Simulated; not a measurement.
# P2Sr2Ag2, a composed functional: a self-consistent calculation at fixed positions

Program: an electronic-structure code (development build), plane waves with its own PAW datasets. The cell matches entry 7209350 of the Crystallography Open Database, at 0.972 times its volume per atom.

## Input

Lengths are in Å, energies in eV and positions fractional. Keys for the starting density, mixing and convergence are left out.

```yaml
crystal:
  lattice:
    - [4.367241, 0.0, 0.0]
    - [-2.18362, 3.782146, 0.0]
    - [0.0, 0.0, 8.152051]
  atoms:
    - { symbol: P, position: [0.3333, 0.6667, 0.25] }
    - { symbol: P, position: [0.6666, 0.3333, 0.75] }
    - { symbol: Sr, position: [0.0, 0.0, 0.0] }
    - { symbol: Sr, position: [0.0, 0.0, 0.5] }
    - { symbol: Ag, position: [0.3333, 0.6667, 0.75] }
    - { symbol: Ag, position: [0.6666, 0.3333, 0.25] }
kpoints:
  mp_grid: { grid: [3, 3, 1], shift: [0, 0, 0] }
magnetization:
  spin_polarized: false
scf:
  occupations: { method: fermi_dirac }
hamiltonian:
  pseudopotentials: { kind: paw }
  xc: { preset: r2scan0, exx: 0.264 }
basis:
  ecutwfc: 500
```

## Result

The hybrid ran on the mesh above. Its free energy and density were then corrected to a 5×5×3 mesh, by adding the change that an r2SCAN run showed between the two meshes.

- Free energy: -23839.7861 eV per cell, -3973.2977 eV per atom (its zero depends on the PAW datasets)
- Valence electrons: 68
- k-points at the start of the run: 4
- Spin: not polarised

Electrons near each atom are the smooth valence density's integral over a sphere (radii in Å: P 1.39, Sr 1.40, Ag 1.40). The spheres may overlap, only waves up to 11 Å⁻¹ are summed, and the values aren't ionic charges.

| Atom | Electrons |
|---|---|
| P 1 | 4.61 |
| P 2 | 4.61 |
| Sr 3 | 8.03 |
| Sr 4 | 8.03 |
| Ag 5 | 18.28 |
| Ag 6 | 18.28 |

Long-wave Fourier components of the smooth valence density, as its integral over the cell times exp(-iG·r), in electrons:

| h k l | d, Å | Re | Im |
|---|---|---|---|
| 0 0 2 | 4.076 | -23.7 | 0.00 |
| 0 1 0 | 3.782 | -5.66 | 0.00 |
| 1 0 0 | 3.782 | -5.68 | -0.01 |
| 1 -1 0 | 3.782 | -5.68 | -0.01 |
| 0 1 1 | 3.431 | -19.8 | 0.00 |
| 0 1 -1 | 3.431 | 19.8 | 0.00 |
| 1 0 1 | 3.431 | 19.8 | 0.01 |
| 1 0 -1 | 3.431 | -19.8 | -0.01 |
| 1 -1 1 | 3.431 | -19.8 | -0.01 |
| 1 -1 -1 | 3.431 | 19.8 | 0.01 |
| 0 1 2 | 2.772 | 21.7 | 0.00 |
| 0 1 -2 | 2.772 | 21.7 | 0.00 |
| 1 0 2 | 2.772 | 21.7 | 0.00 |
| 1 0 -2 | 2.772 | 21.7 | 0.00 |

This state isn't known to be the ground state.
